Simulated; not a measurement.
# Sb2Te4Sn, PBEsol: a self-consistent calculation at fixed positions

Program: an electronic-structure code (development build), plane waves with its own PAW datasets. The cell is a slab in vacuum. It was generated, and needn't be a real material.

## Input

Lengths are in Å, energies in eV and positions fractional. Keys for the starting density, mixing and convergence are left out.

```yaml
crystal:
  lattice:
    - [14.344984, 0.0, 0.0]
    - [0.643982, -4.327448, 0.0]
    - [0.0, 0.0, 12.874351]
  atoms:
    - { symbol: Sb, position: [0.296907, 0.515084, 0.000805] }
    - { symbol: Sb, position: [0.707361, 0.378509, 0.073788] }
    - { symbol: Te, position: [0.413738, 0.4657, 0.229925] }
    - { symbol: Te, position: [0.536796, 0.962281, 0.153965] }
    - { symbol: Sn, position: [0.998597, 0.725637, 0.186905] }
    - { symbol: Te, position: [0.822889, 0.290388, 0.247482] }
    - { symbol: Te, position: [0.133258, 0.062089, 0.113899] }
kpoints:
  mp_grid: { grid: [2, 4, 1], shift: [0.0, 0.0, 0.0] }
magnetization:
  spin_polarized: false
scf:
  occupations: { method: gaussian, width: 0.1914 }
  lower_state_search: "off"
hamiltonian:
  pseudopotentials: { kind: paw }
  xc: pbesol
basis:
  ecutwfc: 420
```

## Result

- Free energy: -46367.3387 eV per cell, -6623.9055 eV per atom (its zero depends on the PAW datasets)
- Energy extrapolated to zero smearing: -46367.2853 eV per cell
- Valence electrons: 108
- k-points at the start of the run: 6
- Spin: not polarised

Electrons near each atom are the smooth valence density's integral over a sphere (radii in Å: Sb 1.40, Te 1.40, Sn 1.40). The spheres may overlap, only waves up to 11 Å⁻¹ are summed, and the values aren't ionic charges.

| Atom | Electrons |
|---|---|
| Sb 1 | 12.74 |
| Sb 2 | 12.89 |
| Te 3 | 13.93 |
| Te 4 | 13.93 |
| Sn 5 | 12.01 |
| Te 6 | 13.99 |
| Te 7 | 13.99 |

Long-wave Fourier components of the smooth valence density, as its integral over the cell times exp(-iG·r), in electrons:

| h k l | d, Å | Re | Im |
|---|---|---|---|
| 1 0 0 | 14.189 | -5.72 | -1.77 |
| 0 0 1 | 12.874 | 55.2 | -72.6 |
| 1 0 1 | 9.534 | 2.84 | -7.28 |
| 1 0 -1 | 9.534 | -11.9 | -9.76 |
| 2 0 0 | 7.094 | -1.03 | 4.10 |
| 0 0 2 | 6.437 | -18.1 | -50.0 |
| 2 0 1 | 6.213 | -3.13 | -23.9 |
| 2 0 -1 | 6.213 | -15.6 | 2.22 |
| 1 0 2 | 5.862 | -1.54 | -12.4 |
| 1 0 -2 | 5.862 | -3.92 | -13.2 |
| 2 0 2 | 4.767 | -44.7 | -27.7 |
| 2 0 -2 | 4.767 | -6.42 | -7.73 |
| 3 0 0 | 4.730 | -3.25 | -14.8 |
| 3 0 1 | 4.439 | -8.63 | 9.64 |

This state isn't known to be the ground state.
